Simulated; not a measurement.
# Lu2Ge2Al, r2SCAN: a self-consistent calculation at fixed positions

Program: an electronic-structure code (development build), plane waves with its own PAW datasets. The cell is a known structure type with other elements put in, then strained and with its atoms displaced. It was generated, and needn't be a real material.

## Input

Lengths are in Å, energies in eV and positions fractional. Keys for the starting density, mixing and convergence are left out.

```yaml
crystal:
  lattice:
    - [0.075405, 0.030003, 4.169985]
    - [4.375899, -2.856481, 2.143069]
    - [4.301566, 2.858074, -1.984457]
  atoms:
    - { symbol: Lu, position: [0.477772, 0.718078, 0.708308] }
    - { symbol: Lu, position: [0.459279, 0.29033, 0.263827] }
    - { symbol: Ge, position: [0.799756, 0.718364, 0.29961] }
    - { symbol: Ge, position: [0.204784, 0.308151, 0.706558] }
    - { symbol: Al, position: [0.009098, 0.978756, 0.000371] }
kpoints:
  mp_grid: { grid: [5, 4, 4], shift: [0.0, 0.0, 0.0] }
magnetization:
  spin_polarized: false
scf:
  occupations: { method: fermi_dirac }
  lower_state_search: "off"
hamiltonian:
  pseudopotentials: { kind: paw }
  xc: r2scan
basis:
  ecutwfc: 500
```

## Result

- Free energy: -38636.9636 eV per cell, -7727.3927 eV per atom (its zero depends on the PAW datasets)
- Energy extrapolated to zero smearing: -38636.9348 eV per cell
- Valence electrons: 81
- k-points at the start of the run: 42
- Spin: not polarised

Electrons near each atom are the smooth valence density's integral over a sphere (radii in Å: Lu 1.40, Ge 1.40, Al 1.40). The spheres may overlap, only waves up to 11 Å⁻¹ are summed, and the values aren't ionic charges.

| Atom | Electrons |
|---|---|
| Lu 1 | 22.85 |
| Lu 2 | 22.83 |
| Ge 3 | 13.25 |
| Ge 4 | 13.21 |
| Al 5 | 2.05 |

Long-wave Fourier components of the smooth valence density, as its integral over the cell times exp(-iG·r), in electrons:

| h k l | d, Å | Re | Im |
|---|---|---|---|
| 0 1 0 | 4.789 | -14.5 | 1.01 |
| 0 0 1 | 4.789 | -12.5 | -0.50 |
| 0 1 1 | 4.337 | -13.2 | -4.49 |
| 1 1 0 | 3.811 | -14.4 | 3.34 |
| 1 0 -1 | 3.704 | -11.9 | 0.81 |
| 1 0 0 | 3.397 | -29.0 | -7.37 |
| 1 1 -1 | 3.350 | -29.9 | -3.43 |
| 0 1 -1 | 2.872 | 17.6 | -2.70 |
| 1 1 1 | 2.713 | 35.1 | 7.16 |
| 1 2 0 | 2.689 | 34.2 | 3.47 |
| 1 -1 -1 | 2.636 | 33.2 | 4.25 |
| 1 0 -2 | 2.614 | 34.0 | 0.74 |
| 0 2 1 | 2.582 | 13.7 | 1.56 |
| 0 1 2 | 2.582 | 11.6 | 3.16 |

This state isn't known to be the ground state.
